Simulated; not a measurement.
# Zr2Te2Ge2, HSE06: a self-consistent calculation at fixed positions

Program: an electronic-structure code (development build), plane waves with its own PAW datasets. The cell is strained, with displaced atoms. It was generated, and needn't be a real material.

## Input

Lengths are in Å, energies in eV and positions fractional. Keys for the starting density, mixing and convergence are left out.

```yaml
crystal:
  lattice:
    - [3.745973, 0.000562, 0.002784]
    - [0.000562, 3.748639, 0.000944]
    - [0.006251, 0.00212, 8.412499]
  atoms:
    - { symbol: Zr, position: [0.018604, 0.477356, 0.273492] }
    - { symbol: Zr, position: [0.522205, 0.981991, 0.768089] }
    - { symbol: Te, position: [0.005585, 0.568403, 0.620637] }
    - { symbol: Te, position: [0.490458, 0.000113, 0.379587] }
    - { symbol: Ge, position: [0.908159, 0.976808, 0.000449] }
    - { symbol: Ge, position: [0.48846, 0.528976, 0.986544] }
kpoints:
  mp_grid: { grid: [3, 3, 2], shift: [0, 0, 0] }
magnetization:
  spin_polarized: false
scf:
  occupations: { method: gaussian, width: 0.2687 }
hamiltonian:
  pseudopotentials: { kind: paw }
  xc: hse06
basis:
  ecutwfc: 420
```

## Result

The hybrid ran on the mesh above. Its free energy and density were then corrected to a 5×5×2 mesh, by adding the change that a PBE run showed between the two meshes.

- Free energy: -30935.5832 eV per cell, -5155.9305 eV per atom (its zero depends on the PAW datasets)
- Valence electrons: 84
- k-points at the start of the run: 10
- Spin: not polarised

Electrons near each atom are the smooth valence density's integral over a sphere (radii in Å: Zr 1.40, Te 1.40, Ge 1.40). The spheres may overlap, only waves up to 11 Å⁻¹ are summed, and the values aren't ionic charges.

| Atom | Electrons |
|---|---|
| Zr 1 | 10.14 |
| Zr 2 | 10.35 |
| Te 3 | 14.38 |
| Te 4 | 14.46 |
| Ge 5 | 13.34 |
| Ge 6 | 13.33 |

Long-wave Fourier components of the smooth valence density, as its integral over the cell times exp(-iG·r), in electrons:

| h k l | d, Å | Re | Im |
|---|---|---|---|
| 0 0 1 | 8.412 | 4.60 | 1.16 |
| 0 0 2 | 4.206 | 8.26 | 6.03 |
| 0 1 0 | 3.749 | 1.15 | 7.99 |
| 1 0 0 | 3.746 | -1.74 | 4.25 |
| 0 1 1 | 3.425 | -3.76 | -0.78 |
| 1 0 1 | 3.424 | -5.28 | 5.97 |
| 0 1 -1 | 3.423 | 6.12 | 1.72 |
| 1 0 -1 | 3.420 | -1.52 | 5.79 |
| 0 0 3 | 2.804 | 30.0 | 2.07 |
| 1 0 2 | 2.800 | -0.96 | -14.7 |
| 0 1 2 | 2.799 | 3.64 | 18.3 |
| 0 1 -2 | 2.798 | -3.38 | -11.6 |
| 1 0 -2 | 2.795 | -1.62 | 23.1 |
| 1 1 0 | 2.650 | -10.2 | 8.23 |

This state isn't known to be the ground state.
